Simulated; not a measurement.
# F6Rb2Th, r2SCAN: a self-consistent calculation at fixed positions

Program: an electronic-structure code (development build), plane waves with its own PAW datasets. The cell matches entry 2310863 of the Crystallography Open Database, at 1.044 times its volume per atom.

## Input

Lengths are in Å, energies in eV and positions fractional. Keys for the starting density, mixing and convergence are left out.

```yaml
crystal:
  lattice:
    - [3.475061, 6.018978, 0.0]
    - [-3.475061, 6.018978, 0.0]
    - [0.0, 0.0, 3.885981]
  atoms:
    - { symbol: F, position: [0.22, 0.78, 0.5] }
    - { symbol: F, position: [0.78, 0.0, 0.5] }
    - { symbol: F, position: [0.0, 0.22, 0.5] }
    - { symbol: Rb, position: [0.3333, 0.3334, 0.5] }
    - { symbol: Rb, position: [0.6667, 0.6666, 0.5] }
    - { symbol: F, position: [0.64, 0.36, 0.0] }
    - { symbol: F, position: [0.36, 0.0, 0.0] }
    - { symbol: F, position: [0.0, 0.64, 0.0] }
    - { symbol: Th, position: [0.0, 0.0, 0.0] }
kpoints:
  mp_grid: { grid: [3, 3, 5], shift: [0.0, 0.0, 0.0] }
magnetization:
  spin_polarized: false
scf:
  occupations: { method: fermi_dirac }
  lower_state_search: "off"
hamiltonian:
  pseudopotentials: { kind: paw }
  xc: r2scan
basis:
  ecutwfc: 500
```

## Result

- Free energy: -24675.9659 eV per cell, -2741.7740 eV per atom (its zero depends on the PAW datasets)
- Energy extrapolated to zero smearing: -24675.9659 eV per cell
- Valence electrons: 72
- k-points at the start of the run: 12
- Spin: not polarised

Electrons near each atom are the smooth valence density's integral over a sphere (radii in Å: F 0.96, Rb 1.40, Th 1.40). The spheres may overlap, only waves up to 11 Å⁻¹ are summed, and the values aren't ionic charges.

| Atom | Electrons |
|---|---|
| F 1 | 6.74 |
| F 2 | 6.74 |
| F 3 | 6.74 |
| Rb 4 | 7.47 |
| Rb 5 | 7.47 |
| F 6 | 6.70 |
| F 7 | 6.70 |
| F 8 | 6.70 |
| Th 9 | 8.25 |

Long-wave Fourier components of the smooth valence density, as its integral over the cell times exp(-iG·r), in electrons:

| h k l | d, Å | Re | Im |
|---|---|---|---|
| 0 1 0 | 6.019 | 8.59 | 0.00 |
| 1 1 0 | 6.019 | 8.60 | 0.00 |
| 1 0 0 | 6.019 | 8.60 | 0.00 |
| 0 0 1 | 3.886 | -5.32 | 0.00 |
| 1 2 0 | 3.475 | 2.79 | -5.71 |
| 1 -1 0 | 3.475 | 2.79 | -5.71 |
| 2 1 0 | 3.475 | 2.79 | 5.71 |
| 0 1 1 | 3.265 | -0.50 | 0.00 |
| 0 1 -1 | 3.265 | -0.50 | 0.00 |
| 1 0 1 | 3.265 | -0.51 | 0.00 |
| 1 0 -1 | 3.265 | -0.51 | 0.00 |
| 1 1 1 | 3.265 | -0.51 | 0.00 |
| 1 1 -1 | 3.265 | -0.51 | 0.00 |
| 0 2 0 | 3.010 | -1.65 | 0.00 |

This state isn't known to be the ground state.
